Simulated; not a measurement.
# C, r2SCAN: a self-consistent calculation at fixed positions

Program: an electronic-structure code (development build), plane waves with its own PAW datasets. The system is an isolated atom, molecule or cluster in a periodic box.

## Input

Lengths are in Å, energies in eV and positions fractional. Keys for the starting density, mixing and convergence are left out.

```yaml
crystal:
  lattice:
    - [7.902692, 0.0, 0.0]
    - [0.0, 7.902692, 0.0]
    - [0.0, 0.0, 7.902692]
  atoms:
    - { symbol: C, position: [0.5, 0.5, 0.5], spin: 2.0 }
kpoints:
  mp_grid: { grid: [1, 1, 1], shift: [0.0, 0.0, 0.0] }
magnetization:
  spin_polarized: true
scf:
  occupations: { method: fermi_dirac, width: 0.0221 }
hamiltonian:
  pseudopotentials: { kind: paw }
  xc: r2scan
basis:
  ecutwfc: 500
```

## Result

- Free energy: -244.0529 eV per cell, -244.0529 eV per atom (its zero depends on the PAW datasets)
- Energy extrapolated to zero smearing: -244.0529 eV per cell
- Valence electrons: 4
- k-points at the start of the run: 1 (the crystal's symmetry wasn't imposed)
- Spin: collinear
- Total spin moment of the cell: about 2.0 μB

Electrons near each atom are the smooth valence density's integral over a sphere (radii in Å: C 1.06). The spheres may overlap, only waves up to 11 Å⁻¹ are summed, and the values aren't ionic charges. The spin moments are the program's own, from other spheres that don't overlap.

| Atom | Electrons | Spin moment, μB |
|---|---|---|
| C 1 | 2.90 | 2.00 |

Long-wave Fourier components of the smooth valence density, as its integral over the cell times exp(-iG·r), in electrons:

| h k l | d, Å | Re | Im |
|---|---|---|---|
| 0 0 1 | 7.903 | -3.62 | 0.00 |
| 0 1 0 | 7.903 | -3.62 | 0.00 |
| 1 0 0 | 7.903 | -3.62 | 0.00 |
| 0 1 1 | 5.588 | 3.36 | 0.00 |
| 0 1 -1 | 5.588 | 3.22 | 0.00 |
| 1 0 1 | 5.588 | 3.22 | 0.00 |
| 1 0 -1 | 5.588 | 3.36 | 0.00 |
| 1 1 0 | 5.588 | 3.22 | 0.00 |
| 1 -1 0 | 5.588 | 3.36 | 0.00 |
| 1 1 1 | 4.563 | -2.93 | 0.00 |
| 1 1 -1 | 4.563 | -2.93 | 0.00 |
| 1 -1 1 | 4.563 | -2.93 | 0.00 |
| 1 -1 -1 | 4.563 | -3.19 | 0.00 |
| 0 0 2 | 3.951 | 2.74 | 0.00 |

This state isn't known to be the ground state.
